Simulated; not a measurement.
# Ce12Ru4, revPBE: a self-consistent calculation at fixed positions

Program: an electronic-structure code (development build), plane waves with its own PAW datasets. The cell is strained, with displaced atoms. It was generated, and needn't be a real material.

## Input

Lengths are in Å, energies in eV and positions fractional. Keys for the starting density, mixing and convergence are left out.

```yaml
crystal:
  lattice:
    - [7.30895782, -0.03015464, -0.01365302]
    - [-0.04106811, 9.93075645, -0.01062773]
    - [-0.01210145, -0.0069167, 6.46264787]
  atoms:
    - { symbol: Ce, position: [0.16755083, 0.06284623, 0.65599696] }
    - { symbol: Ce, position: [0.3236535, 0.9391501, 0.19339072] }
    - { symbol: Ce, position: [0.66023293, 0.43122602, 0.84138799] }
    - { symbol: Ce, position: [0.82659931, 0.56514205, 0.33719708] }
    - { symbol: Ce, position: [0.82669528, 0.93489286, 0.33761441] }
    - { symbol: Ce, position: [0.67614177, 0.06568719, 0.82391899] }
    - { symbol: Ce, position: [0.3422297, 0.57595621, 0.18415905] }
    - { symbol: Ce, position: [0.17152105, 0.42649805, 0.66916713] }
    - { symbol: Ce, position: [0.05744171, 0.25672968, 0.17819381] }
    - { symbol: Ce, position: [0.4353436, 0.76092836, 0.65732513] }
    - { symbol: Ce, position: [0.56024373, 0.23541047, 0.36854779] }
    - { symbol: Ce, position: [0.94441622, 0.74871058, 0.86862372] }
    - { symbol: Ru, position: [0.37998052, 0.25557768, 0.97051398] }
    - { symbol: Ru, position: [0.11730517, 0.75437183, 0.46986788] }
    - { symbol: Ru, position: [0.85276573, 0.24845774, 0.52388897] }
    - { symbol: Ru, position: [0.62497255, 0.75498833, 0.0328525] }
kpoints:
  mp_grid: { grid: [3, 2, 3], shift: [0.0, 0.5, 0.0] }
magnetization:
  spin_polarized: false
scf:
  occupations: { method: fermi_dirac }
  lower_state_search: "off"
hamiltonian:
  pseudopotentials: { kind: paw }
  xc: revpbe
basis:
  ecutwfc: 420
```

## Result

- Free energy: -102528.9151 eV per cell, -6408.0572 eV per atom (its zero depends on the PAW datasets)
- Energy extrapolated to zero smearing: -102527.7284 eV per cell
- Valence electrons: 208
- k-points at the start of the run: 9
- Spin: not polarised

Electrons near each atom are the smooth valence density's integral over a sphere (radii in Å: Ce 1.40, Ru 1.40). The spheres may overlap, only waves up to 11 Å⁻¹ are summed, and the values aren't ionic charges.

| Atom | Electrons |
|---|---|
| Ce 1 | 9.37 |
| Ce 2 | 9.38 |
| Ce 3 | 9.38 |
| Ce 4 | 9.36 |
| Ce 5 | 9.39 |
| Ce 6 | 9.37 |
| Ce 7 | 9.37 |
| Ce 8 | 9.35 |
| Ce 9 | 9.47 |
| Ce 10 | 9.49 |
| Ce 11 | 9.65 |
| Ce 12 | 9.48 |
| Ru 13 | 15.17 |
| Ru 14 | 15.24 |
| Ru 15 | 15.46 |
| Ru 16 | 15.26 |

Long-wave Fourier components of the smooth valence density, as its integral over the cell times exp(-iG·r), in electrons:

| h k l | d, Å | Re | Im |
|---|---|---|---|
| 0 1 0 | 9.931 | 2.54 | -0.22 |
| 1 0 0 | 7.309 | -1.94 | 2.11 |
| 0 0 1 | 6.463 | -4.56 | -2.65 |
| 1 -1 0 | 5.910 | -1.41 | -1.74 |
| 1 1 0 | 5.863 | 2.00 | 2.18 |
| 0 1 -1 | 5.422 | -10.4 | 2.77 |
| 0 1 1 | 5.411 | 3.58 | 2.44 |
| 0 2 0 | 4.965 | -42.1 | 2.34 |
| 1 0 -1 | 4.850 | -33.0 | 2.09 |
| 1 0 1 | 4.832 | -33.6 | -1.06 |
| 1 -1 -1 | 4.365 | 31.8 | 1.23 |
| 1 -1 1 | 4.357 | 33.1 | 0.73 |
| 1 1 -1 | 4.352 | -27.8 | -0.20 |
| 1 1 1 | 4.333 | -33.7 | 1.58 |

This state isn't known to be the ground state.
